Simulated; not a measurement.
# Bi2Cd2I2Se4, PBE: a self-consistent calculation at fixed positions

Program: an electronic-structure code (development build), plane waves with its own PAW datasets. The cell is strained, with displaced atoms. It was generated, and needn't be a real material.

## Input

Lengths are in Å, energies in eV and positions fractional. Keys for the starting density, mixing and convergence are left out.

```yaml
crystal:
  lattice:
    - [0.009479, 4.171384, 0.010915]
    - [6.814063, -2.070249, 0.006356]
    - [0.138675, -0.026184, -10.301105]
  atoms:
    - { symbol: Bi, position: [0.295357, 0.575388, 0.313434] }
    - { symbol: Bi, position: [0.711294, 0.43058, 0.686199] }
    - { symbol: Cd, position: [0.985866, 0.000981, 0.496034] }
    - { symbol: Cd, position: [0.990902, 0.001408, 0.998937] }
    - { symbol: I, position: [0.374676, 0.737004, 0.926559] }
    - { symbol: I, position: [0.629484, 0.287327, 0.073793] }
    - { symbol: Se, position: [0.900497, 0.836351, 0.25708] }
    - { symbol: Se, position: [0.082925, 0.156556, 0.737852] }
    - { symbol: Se, position: [0.363485, 0.710248, 0.558345] }
    - { symbol: Se, position: [0.654174, 0.284567, 0.436522] }
kpoints:
  mp_grid: { grid: [5, 3, 2], shift: [0.5, 0.5, 0.5] }
magnetization:
  spin_polarized: false
scf:
  occupations: { method: fermi_dirac }
  lower_state_search: "off"
hamiltonian:
  pseudopotentials: { kind: paw }
  xc: pbe
basis:
  ecutwfc: 420
```

## Result

- Free energy: -78208.6746 eV per cell, -7820.8675 eV per atom (its zero depends on the PAW datasets)
- Energy extrapolated to zero smearing: -78208.6745 eV per cell
- Valence electrons: 168
- k-points at the start of the run: 15
- Spin: not polarised

Electrons near each atom are the smooth valence density's integral over a sphere (radii in Å: Bi 1.40, Cd 1.40, I 1.40, Se 1.40). The spheres may overlap, only waves up to 11 Å⁻¹ are summed, and the values aren't ionic charges.

| Atom | Electrons |
|---|---|
| Bi 1 | 12.69 |
| Bi 2 | 12.65 |
| Cd 3 | 18.63 |
| Cd 4 | 18.64 |
| I 5 | 15.12 |
| I 6 | 15.10 |
| Se 7 | 15.01 |
| Se 8 | 14.98 |
| Se 9 | 14.99 |
| Se 10 | 14.97 |

Long-wave Fourier components of the smooth valence density, as its integral over the cell times exp(-iG·r), in electrons:

| h k l | d, Å | Re | Im |
|---|---|---|---|
| 0 0 1 | 10.301 | -12.4 | -0.89 |
| 0 1 0 | 6.818 | 17.5 | 0.73 |
| 0 1 1 | 5.717 | 20.2 | 1.37 |
| 0 1 -1 | 5.655 | -1.13 | -0.53 |
| 0 0 2 | 5.151 | 27.4 | 0.77 |
| 0 1 2 | 4.133 | 12.5 | 2.18 |
| 0 1 -2 | 4.087 | 35.5 | -2.49 |
| 1 0 0 | 3.994 | 14.5 | 4.58 |
| 1 -1 0 | 3.984 | 19.6 | 3.41 |
| 1 -1 -1 | 3.726 | 10.3 | -2.14 |
| 1 0 -1 | 3.726 | -11.6 | -1.34 |
| 1 0 1 | 3.722 | 11.1 | -0.38 |
| 1 -1 1 | 3.705 | -7.04 | -2.99 |
| 0 0 3 | 3.434 | 15.3 | -1.00 |

This state isn't known to be the ground state.
